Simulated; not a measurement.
# H8N4Na4, a composed functional: a self-consistent calculation at fixed positions

Program: an electronic-structure code (development build), plane waves with its own PAW datasets. The cell is strained, with displaced atoms. It was generated, and needn't be a real material.

## Input

Lengths are in Å, energies in eV and positions fractional. Keys for the starting density, mixing and convergence are left out.

```yaml
crystal:
  lattice:
    - [-4.513359, -0.003239, 4.061392]
    - [4.514638, 0.003565, 4.062813]
    - [0.004615, 5.271592, 4.062314]
  atoms:
    - { symbol: H, position: [0.341114, 0.418347, 0.875782] }
    - { symbol: H, position: [0.301301, 0.207803, 0.117221] }
    - { symbol: H, position: [0.586196, 0.67004, 0.127277] }
    - { symbol: H, position: [0.78652, 0.6998, 0.883415] }
    - { symbol: H, position: [0.397128, 0.825863, 0.635157] }
    - { symbol: H, position: [0.447878, 0.039104, 0.380423] }
    - { symbol: H, position: [0.176858, 0.582921, 0.386243] }
    - { symbol: H, position: [0.988263, 0.55747, 0.598742] }
    - { symbol: "N", position: [0.22867, 0.2378, 0.996457] }
    - { symbol: "N", position: [0.768891, 0.767809, 0.988697] }
    - { symbol: "N", position: [0.511982, 0.018011, 0.507416] }
    - { symbol: "N", position: [0.006918, 0.500302, 0.487924] }
    - { symbol: Na, position: [0.842463, 0.853599, 0.298404] }
    - { symbol: Na, position: [0.148579, 0.158239, 0.690598] }
    - { symbol: Na, position: [0.882969, 0.389297, 0.228233] }
    - { symbol: Na, position: [0.604855, 0.102458, 0.791452] }
kpoints:
  mp_grid: { grid: [4, 4, 4], shift: [0.5, 0.5, 0.0] }
magnetization:
  spin_polarized: false
scf:
  occupations: { method: fermi_dirac }
  lower_state_search: "off"
hamiltonian:
  pseudopotentials: { kind: paw }
  xc:
    exchange: { pbe: { weight: 1.0, kappa: 1.225, mu: 0.1382 } }
    correlation: pbesol
basis:
  ecutwfc: 420
```

## Result

- Free energy: -7565.7757 eV per cell, -472.8610 eV per atom (its zero depends on the PAW datasets)
- Energy extrapolated to zero smearing: -7565.7757 eV per cell
- Valence electrons: 64
- k-points at the start of the run: 32
- Spin: not polarised

Electrons near each atom are the smooth valence density's integral over a sphere (radii in Å: H 0.66, N 1.02, Na 1.40). The spheres may overlap, only waves up to 11 Å⁻¹ are summed, and the values aren't ionic charges.

| Atom | Electrons |
|---|---|
| H 1 | 1.02 |
| H 2 | 0.96 |
| H 3 | 1.00 |
| H 4 | 1.16 |
| H 5 | 0.92 |
| H 6 | 0.94 |
| H 7 | 1.22 |
| H 8 | 1.21 |
| N 9 | 5.23 |
| N 10 | 5.34 |
| N 11 | 5.18 |
| N 12 | 5.48 |
| Na 13 | 8.32 |
| Na 14 | 8.36 |
| Na 15 | 8.35 |
| Na 16 | 8.34 |

Long-wave Fourier components of the smooth valence density, as its integral over the cell times exp(-iG·r), in electrons:

| h k l | d, Å | Re | Im |
|---|---|---|---|
| 0 0 1 | 5.271 | -2.13 | -0.09 |
| 0 1 1 | 5.243 | 9.08 | 10.0 |
| 1 0 0 | 5.242 | 8.60 | 8.99 |
| 0 1 0 | 5.238 | 8.87 | -9.27 |
| 1 0 1 | 5.237 | 8.61 | -8.53 |
| 1 -1 0 | 4.514 | -0.07 | 1.00 |
| 1 1 1 | 4.062 | -0.08 | -0.83 |
| 1 -1 -1 | 3.431 | 12.1 | -0.67 |
| 1 -1 1 | 3.426 | 11.4 | 0.29 |
| 1 1 2 | 3.218 | -24.5 | 0.09 |
| 1 1 0 | 3.217 | -24.8 | 0.95 |
| 0 1 2 | 3.039 | -11.6 | 9.96 |
| 1 0 -1 | 3.038 | -13.3 | 12.3 |
| 0 1 -1 | 3.036 | -10.8 | -11.1 |

This state isn't known to be the ground state.
